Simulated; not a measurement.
# Ce2, a composed functional +U: a self-consistent calculation at fixed positions

Program: an electronic-structure code (development build), plane waves with its own PAW datasets. The cell matches entry 9008491 of the Crystallography Open Database, at 1.048 times its volume per atom.

## Input

Lengths are in Å, energies in eV and positions fractional. Keys for the starting density, mixing and convergence are left out.

```yaml
crystal:
  lattice:
    - [1.853431, 3.210234, 0.0]
    - [-1.853431, 3.210234, 0.0]
    - [0.0, 0.0, 6.052848]
  atoms:
    - { symbol: Ce, position: [0.33333, 0.33334, 0.25], spin: 1.0 }
    - { symbol: Ce, position: [0.66666, 0.66667, 0.75], spin: -1.0 }
kpoints:
  mp_grid: { grid: [6, 6, 3], shift: [0.0, 0.0, 0.0] }
magnetization:
  spin_polarized: true
scf:
  occupations: { method: fermi_dirac, width: 0.0359 }
hamiltonian:
  pseudopotentials: { kind: paw }
  xc: { exchange: r2scan, correlation: pbe }
  hubbard:
    projectors: all-electron-ortho-atomic
    sites: [{ species: Ce, l: f, u_eff: 6.07 }]
basis:
  ecutwfc: 500
```

## Result

- Free energy: -13176.8558 eV per cell, -6588.4279 eV per atom (its zero depends on the PAW datasets)
- Energy extrapolated to zero smearing: -13176.8514 eV per cell
- Valence electrons: 24
- k-points at the start of the run: 56 (the crystal's symmetry wasn't imposed)
- Spin: collinear
- Total spin moment of the cell: about 0.0 μB

Electrons near each atom are the smooth valence density's integral over a sphere (radii in Å: Ce 1.40). The spheres may overlap, only waves up to 11 Å⁻¹ are summed, and the values aren't ionic charges. The spin moments are the program's own, from other spheres that don't overlap.

| Atom | Electrons | Spin moment, μB |
|---|---|---|
| Ce 1 | 9.34 | 1.26 |
| Ce 2 | 9.34 | -1.26 |

Long-wave Fourier components of the smooth valence density, as its integral over the cell times exp(-iG·r), in electrons:

| h k l | d, Å | Re | Im |
|---|---|---|---|
| 0 1 0 | 3.210 | -5.00 | 0.00 |
| 1 0 0 | 3.210 | -5.00 | 0.00 |
| 1 1 0 | 3.210 | -5.00 | 0.00 |
| 0 0 2 | 3.026 | -9.07 | 0.00 |
| 0 1 1 | 2.836 | -7.07 | 0.00 |
| 0 1 -1 | 2.836 | 7.07 | 0.00 |
| 1 0 1 | 2.836 | -7.07 | 0.00 |
| 1 0 -1 | 2.836 | 7.07 | 0.00 |
| 1 1 1 | 2.836 | 7.07 | 0.00 |
| 1 1 -1 | 2.836 | -7.07 | 0.00 |
| 0 1 2 | 2.202 | 2.33 | 0.00 |
| 0 1 -2 | 2.202 | 2.33 | 0.00 |
| 1 0 2 | 2.202 | 2.33 | 0.00 |
| 1 0 -2 | 2.202 | 2.33 | 0.00 |

This state isn't known to be the ground state. An open f shell has many self-consistent states, and a run often ends in a higher one.
